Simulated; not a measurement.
# ZrS6Cs2, PBE0: a self-consistent calculation at fixed positions

Program: an electronic-structure code (development build), plane waves with its own PAW datasets. The cell is a known structure type with other elements put in, at an estimated volume. It was generated, and needn't be a real material.

## Input

Lengths are in Å, energies in eV and positions fractional. Keys for the starting density, mixing and convergence are left out.

```yaml
crystal:
  lattice:
    - [3.542401, 6.135616, 0.0]
    - [-3.542401, 6.135616, 0.0]
    - [0.0, 0.0, 5.53742]
  atoms:
    - { symbol: Zr, position: [0.0, 0.0, 0.0] }
    - { symbol: S, position: [0.16, 0.68, 0.198] }
    - { symbol: S, position: [0.16, 0.16, 0.198] }
    - { symbol: S, position: [0.68, 0.16, 0.198] }
    - { symbol: S, position: [0.84, 0.32, 0.802] }
    - { symbol: S, position: [0.32, 0.84, 0.802] }
    - { symbol: S, position: [0.84, 0.84, 0.802] }
    - { symbol: Cs, position: [0.3333, 0.3334, 0.692] }
    - { symbol: Cs, position: [0.6667, 0.6666, 0.308] }
kpoints:
  mp_grid: { grid: [2, 2, 2], shift: [0, 0, 0] }
magnetization:
  spin_polarized: false
scf:
  occupations: { method: fermi_dirac }
hamiltonian:
  pseudopotentials: { kind: paw }
  xc: pbe0
basis:
  ecutwfc: 420
```

## Result

The hybrid ran on the mesh above. Its free energy and density were then corrected to a 3×3×3 mesh, by adding the change that a PBE run showed between the two meshes.

- Free energy: -20950.1198 eV per cell, -2327.7911 eV per atom (its zero depends on the PAW datasets)
- Valence electrons: 66
- k-points at the start of the run: 6
- Spin: not polarised

Electrons near each atom are the smooth valence density's integral over a sphere (radii in Å: Zr 1.40, S 1.32, Cs 1.40). The spheres may overlap, only waves up to 11 Å⁻¹ are summed, and the values aren't ionic charges.

| Atom | Electrons |
|---|---|
| Zr 1 | 11.20 |
| S 2 | 5.24 |
| S 3 | 5.24 |
| S 4 | 5.24 |
| S 5 | 5.24 |
| S 6 | 5.24 |
| S 7 | 5.24 |
| Cs 8 | 6.71 |
| Cs 9 | 6.71 |

Long-wave Fourier components of the smooth valence density, as its integral over the cell times exp(-iG·r), in electrons:

| h k l | d, Å | Re | Im |
|---|---|---|---|
| 0 1 0 | 6.136 | 9.58 | 0.00 |
| 1 1 0 | 6.136 | 9.58 | 0.00 |
| 1 0 0 | 6.136 | 9.58 | 0.00 |
| 0 0 1 | 5.537 | 14.1 | 0.00 |
| 0 1 1 | 4.111 | 13.2 | 0.00 |
| 0 1 -1 | 4.111 | 9.20 | 0.00 |
| 1 0 1 | 4.111 | 13.2 | 0.00 |
| 1 0 -1 | 4.111 | 9.19 | 0.00 |
| 1 1 1 | 4.111 | 9.19 | 0.00 |
| 1 1 -1 | 4.111 | 13.2 | 0.00 |
| 1 2 0 | 3.542 | 8.68 | 0.00 |
| 1 -1 0 | 3.542 | 8.68 | 0.00 |
| 2 1 0 | 3.542 | 8.68 | 0.00 |
| 0 2 0 | 3.068 | -5.00 | 0.00 |

This state isn't known to be the ground state.
